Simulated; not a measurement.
# In2Sc4Ge8Br2, r2SCAN: a self-consistent calculation at fixed positions

Program: an electronic-structure code (development build), plane waves with its own PAW datasets. The cell is a known structure type with other elements put in, then strained and with its atoms displaced. It was generated, and needn't be a real material.

## Input

Lengths are in Å, energies in eV and positions fractional. Keys for the starting density, mixing and convergence are left out.

```yaml
crystal:
  lattice:
    - [0.014901, 3.786355, -0.03409]
    - [9.571503, -1.85545, -0.038367]
    - [-4.327217, 1.963252, -9.621226]
  atoms:
    - { symbol: In, position: [0.849477, 0.101706, 0.416773] }
    - { symbol: In, position: [0.155115, 0.895737, 0.592282] }
    - { symbol: Sc, position: [0.189583, 0.308122, 0.900872] }
    - { symbol: Sc, position: [0.818939, 0.69216, 0.085816] }
    - { symbol: Sc, position: [0.572753, 0.319995, 0.231943] }
    - { symbol: Sc, position: [0.410712, 0.677258, 0.7751] }
    - { symbol: Ge, position: [0.275378, 0.906147, 0.334242] }
    - { symbol: Ge, position: [0.729311, 0.085077, 0.648245] }
    - { symbol: Ge, position: [0.570142, 0.164414, 0.972469] }
    - { symbol: Ge, position: [0.381574, 0.823738, 0.019324] }
    - { symbol: Ge, position: [0.200295, 0.501944, 0.140587] }
    - { symbol: Ge, position: [0.841589, 0.507072, 0.858612] }
    - { symbol: Ge, position: [0.953488, 0.136077, 0.229935] }
    - { symbol: Ge, position: [0.035968, 0.857279, 0.770189] }
    - { symbol: Br, position: [0.409324, 0.330201, 0.539049] }
    - { symbol: Br, position: [0.614139, 0.646551, 0.453702] }
kpoints:
  mp_grid: { grid: [5, 2, 2], shift: [0.0, 0.5, 0.0] }
magnetization:
  spin_polarized: false
scf:
  occupations: { method: fermi_dirac }
  lower_state_search: "off"
hamiltonian:
  pseudopotentials: { kind: paw }
  xc: r2scan
basis:
  ecutwfc: 500
```

## Result

- Free energy: -59788.2015 eV per cell, -3736.7626 eV per atom (its zero depends on the PAW datasets)
- Energy extrapolated to zero smearing: -59788.0349 eV per cell
- Valence electrons: 196
- k-points at the start of the run: 10
- Spin: not polarised

Electrons near each atom are the smooth valence density's integral over a sphere (radii in Å: In 1.40, Sc 1.40, Ge 1.40, Br 1.40). The spheres may overlap, only waves up to 11 Å⁻¹ are summed, and the values aren't ionic charges.

| Atom | Electrons |
|---|---|
| In 1 | 12.07 |
| In 2 | 12.08 |
| Sc 3 | 9.65 |
| Sc 4 | 9.83 |
| Sc 5 | 9.61 |
| Sc 6 | 9.73 |
| Ge 7 | 12.92 |
| Ge 8 | 13.06 |
| Ge 9 | 12.84 |
| Ge 10 | 13.00 |
| Ge 11 | 12.96 |
| Ge 12 | 13.07 |
| Ge 13 | 13.30 |
| Ge 14 | 13.43 |
| Br 15 | 6.15 |
| Br 16 | 6.13 |

Long-wave Fourier components of the smooth valence density, as its integral over the cell times exp(-iG·r), in electrons:

| h k l | d, Å | Re | Im |
|---|---|---|---|
| 0 0 1 | 9.628 | 18.9 | 0.89 |
| 0 1 0 | 8.753 | 21.9 | 1.83 |
| 0 1 -1 | 8.392 | -13.4 | 2.84 |
| 0 1 1 | 5.465 | -45.0 | 2.58 |
| 0 1 -2 | 5.204 | -6.37 | 1.13 |
| 0 0 2 | 4.814 | -6.06 | 1.31 |
| 0 2 -1 | 4.783 | -9.17 | -0.04 |
| 0 2 0 | 4.377 | -4.25 | -2.56 |
| 0 2 -2 | 4.196 | -8.11 | -2.28 |
| 1 -1 1 | 3.694 | -1.06 | -3.31 |
| 1 0 0 | 3.692 | 6.35 | -3.62 |
| 0 1 2 | 3.640 | 5.52 | -2.36 |
| 1 0 1 | 3.599 | -12.4 | -2.58 |
| 1 -1 0 | 3.556 | -16.5 | -1.84 |

This state isn't known to be the ground state.
